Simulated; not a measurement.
# NdRh2Sn2, a composed functional: a self-consistent calculation at fixed positions

Program: an electronic-structure code (development build), plane waves with its own PAW datasets. The cell is a known structure type with other elements put in, then strained and with its atoms displaced. It was generated, and needn't be a real material.

## Input

Lengths are in Å, energies in eV and positions fractional. Keys for the starting density, mixing and convergence are left out.

```yaml
crystal:
  lattice:
    - [-0.023975, 4.357547, -0.087358]
    - [4.264772, -0.023975, 0.054908]
    - [2.051893, 2.275778, -5.700365]
  atoms:
    - { symbol: Nd, position: [0.985768, 0.057968, 0.980653] }
    - { symbol: Rh, position: [0.687446, 0.296577, 0.513929] }
    - { symbol: Rh, position: [0.220837, 0.784063, 0.458817] }
    - { symbol: Sn, position: [0.341464, 0.434275, 0.280148] }
    - { symbol: Sn, position: [0.620122, 0.651977, 0.74379] }
kpoints:
  mp_grid: { grid: [5, 5, 3], shift: [0.5, 0.0, 0.0] }
magnetization:
  spin_polarized: false
scf:
  occupations: { method: fermi_dirac, width: 0.061 }
  lower_state_search: standard
hamiltonian:
  pseudopotentials: { kind: paw }
  xc: { exchange: r2scan, correlation: pbe }
basis:
  ecutwfc: 500
```

## Result

- Free energy: -32248.4768 eV per cell, -6449.6954 eV per atom (its zero depends on the PAW datasets)
- Energy extrapolated to zero smearing: -32248.3818 eV per cell
- Valence electrons: 76
- k-points at the start of the run: 38
- Spin: not polarised

Electrons near each atom are the smooth valence density's integral over a sphere (radii in Å: Nd 1.40, Rh 1.40, Sn 1.40). The spheres may overlap, only waves up to 11 Å⁻¹ are summed, and the values aren't ionic charges.

| Atom | Electrons |
|---|---|
| Nd 1 | 11.45 |
| Rh 2 | 16.52 |
| Rh 3 | 16.74 |
| Sn 4 | 13.00 |
| Sn 5 | 12.61 |

Long-wave Fourier components of the smooth valence density, as its integral over the cell times exp(-iG·r), in electrons:

| h k l | d, Å | Re | Im |
|---|---|---|---|
| 0 0 1 | 5.679 | -21.0 | -0.97 |
| 1 0 1 | 4.120 | -7.02 | 0.56 |
| 0 1 0 | 4.024 | -7.83 | 1.33 |
| 1 0 0 | 4.014 | -6.72 | -1.56 |
| 0 1 1 | 3.960 | 3.75 | 0.61 |
| 1 -1 0 | 3.063 | 2.44 | -2.06 |
| 1 1 1 | 3.031 | 0.93 | -7.31 |
| 1 0 2 | 2.914 | 23.1 | 3.91 |
| 0 1 -1 | 2.866 | 13.8 | -4.13 |
| 0 0 2 | 2.840 | 9.70 | 7.06 |
| 1 0 -1 | 2.804 | 24.0 | 3.45 |
| 0 1 2 | 2.797 | 10.7 | -5.72 |
| 1 -1 1 | 2.748 | 22.1 | 15.2 |
| 1 1 2 | 2.685 | 20.5 | 4.71 |

This state isn't known to be the ground state.
